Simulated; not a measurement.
# H2Er2, PBE +U: a self-consistent calculation at fixed positions

Program: an electronic-structure code (development build), plane waves with its own PAW datasets. The cell is a known structure type with other elements put in, at an estimated volume. It was generated, and needn't be a real material.

## Input

Lengths are in Å, energies in eV and positions fractional. Keys for the starting density, mixing and convergence are left out.

```yaml
crystal:
  lattice:
    - [0.0, 2.56136997, 2.56136997]
    - [2.56136997, 0.0, 2.56136997]
    - [5.12273995, 5.12273995, 0.0]
  atoms:
    - { symbol: H, position: [0.5, 0.5, 0.25] }
    - { symbol: H, position: [0.5, 0.5, 0.75] }
    - { symbol: Er, position: [0.0, 0.0, 0.0], spin: 3.0 }
    - { symbol: Er, position: [0.0, 0.0, 0.5], spin: -3.0 }
kpoints:
  mp_grid: { grid: [6, 6, 3], shift: [0.0, 0.0, 0.0] }
magnetization:
  spin_polarized: true
scf:
  occupations: { method: gaussian, width: 0.0978 }
hamiltonian:
  pseudopotentials: { kind: paw }
  xc: pbe
  hubbard:
    projectors: all-electron-ortho-atomic
    sites: [{ species: Er, l: f, u_eff: 6.36 }]
basis:
  ecutwfc: 420
```

## Result

- Free energy: -24205.7958 eV per cell, -6051.4490 eV per atom (its zero depends on the PAW datasets)
- Energy extrapolated to zero smearing: -24205.7930 eV per cell
- Valence electrons: 46
- k-points at the start of the run: 56 (the crystal's symmetry wasn't imposed)
- Spin: collinear
- Total spin moment of the cell: about 0.0 μB

Electrons near each atom are the smooth valence density's integral over a sphere (radii in Å: H 0.66, Er 1.40). The spheres may overlap, only waves up to 11 Å⁻¹ are summed, and the values aren't ionic charges. The spin moments are the program's own, from other spheres that don't overlap.

| Atom | Electrons | Spin moment, μB |
|---|---|---|
| H 1 | 0.59 | 0.00 |
| H 2 | 0.59 | 0.00 |
| Er 3 | 19.78 | 3.02 |
| Er 4 | 19.78 | -3.02 |

Long-wave Fourier components of the smooth valence density, as its integral over the cell times exp(-iG·r), in electrons:

| h k l | d, Å | Re | Im |
|---|---|---|---|
| 0 0 2 | 2.958 | 27.0 | 0.00 |
| 1 1 2 | 2.958 | 27.0 | 0.00 |
| 0 1 0 | 2.958 | 27.0 | 0.00 |
| 1 0 0 | 2.958 | 27.0 | 0.00 |
| 0 1 2 | 2.561 | 26.7 | 0.00 |
| 1 0 2 | 2.561 | 26.7 | 0.00 |
| 1 1 0 | 2.561 | 26.7 | 0.00 |
| 1 1 4 | 1.811 | 18.6 | 0.00 |
| 0 1 -2 | 1.811 | 18.6 | 0.00 |
| 1 0 -2 | 1.811 | 18.6 | 0.00 |
| 1 2 2 | 1.811 | 18.6 | 0.00 |
| 1 -1 0 | 1.811 | 18.6 | 0.00 |
| 2 1 2 | 1.811 | 18.6 | 0.00 |
| 1 0 4 | 1.545 | 13.4 | 0.00 |

A later search on this cell and these settings reached a lower state, so the state above isn't the ground state. An open f shell has many self-consistent states, and a run often ends in a higher one.
